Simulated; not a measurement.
# H6Sc2Pr2, PBE: a self-consistent calculation at fixed positions

Program: an electronic-structure code (development build), plane waves with its own PAW datasets. The cell is a known structure type with other elements put in, at an estimated volume. It was generated, and needn't be a real material.

## Input

Lengths are in Å, energies in eV and positions fractional. Keys for the starting density, mixing and convergence are left out.

```yaml
crystal:
  lattice:
    - [7.90304118, 0.0, 0.0]
    - [0.0, 3.95152059, 0.0]
    - [0.0, 0.0, 3.95152059]
  atoms:
    - { symbol: H, position: [0.25, 0.0, 0.0] }
    - { symbol: H, position: [0.75, 0.0, 0.0] }
    - { symbol: H, position: [0.0, 0.5, 0.0] }
    - { symbol: H, position: [0.5, 0.5, 0.0] }
    - { symbol: H, position: [0.0, 0.0, 0.5] }
    - { symbol: H, position: [0.5, 0.0, 0.5] }
    - { symbol: Sc, position: [0.0, 0.0, 0.0] }
    - { symbol: Sc, position: [0.5, 0.0, 0.0] }
    - { symbol: Pr, position: [0.25, 0.5, 0.5], spin: 2.0 }
    - { symbol: Pr, position: [0.75, 0.5, 0.5], spin: 2.0 }
kpoints:
  mp_grid: { grid: [3, 5, 5], shift: [0.5, 0.0, 0.0] }
magnetization:
  spin_polarized: true
scf:
  occupations: { method: fermi_dirac }
hamiltonian:
  pseudopotentials: { kind: paw }
  xc: pbe
basis:
  ecutwfc: 420
```

## Result

- Free energy: -18239.8229 eV per cell, -1823.9823 eV per atom (its zero depends on the PAW datasets)
- Energy extrapolated to zero smearing: -18239.5997 eV per cell
- Valence electrons: 54
- k-points at the start of the run: 38 (the crystal's symmetry wasn't imposed)
- Spin: collinear
- Total spin moment of the cell: about 7.7 μB

Electrons near each atom are the smooth valence density's integral over a sphere (radii in Å: H 0.66, Sc 1.40, Pr 1.40). The spheres may overlap, only waves up to 11 Å⁻¹ are summed, and the values aren't ionic charges. The spin moments are the program's own, from other spheres that don't overlap.

| Atom | Electrons | Spin moment, μB |
|---|---|---|
| H 1 | 0.67 | 0.00 |
| H 2 | 0.67 | 0.00 |
| H 3 | 0.67 | 0.00 |
| H 4 | 0.67 | 0.00 |
| H 5 | 0.67 | 0.00 |
| H 6 | 0.67 | 0.00 |
| Sc 7 | 9.84 | 0.28 |
| Sc 8 | 9.84 | 0.28 |
| Pr 9 | 10.47 | 2.44 |
| Pr 10 | 10.47 | 2.45 |

Long-wave Fourier components of the smooth valence density, as its integral over the cell times exp(-iG·r), in electrons:

| h k l | d, Å | Re | Im |
|---|---|---|---|
| 0 0 1 | 3.951 | 1.69 | 0.00 |
| 0 1 0 | 3.951 | 1.69 | 0.00 |
| 2 0 0 | 3.951 | 1.69 | 0.00 |
| 0 1 1 | 2.794 | 20.7 | 0.00 |
| 0 1 -1 | 2.794 | 20.7 | 0.00 |
| 2 0 1 | 2.794 | 20.7 | 0.00 |
| 2 0 -1 | 2.794 | 20.7 | 0.00 |
| 2 1 0 | 2.794 | 20.7 | 0.00 |
| 2 -1 0 | 2.794 | 20.7 | 0.00 |
| 2 1 1 | 2.281 | -0.60 | 0.00 |
| 2 1 -1 | 2.281 | -0.61 | 0.00 |
| 2 -1 1 | 2.281 | -0.61 | 0.00 |
| 2 -1 -1 | 2.281 | -0.60 | 0.00 |
| 0 0 2 | 1.976 | 15.8 | 0.00 |

This state isn't known to be the ground state. An open f shell has many self-consistent states, and a run often ends in a higher one.
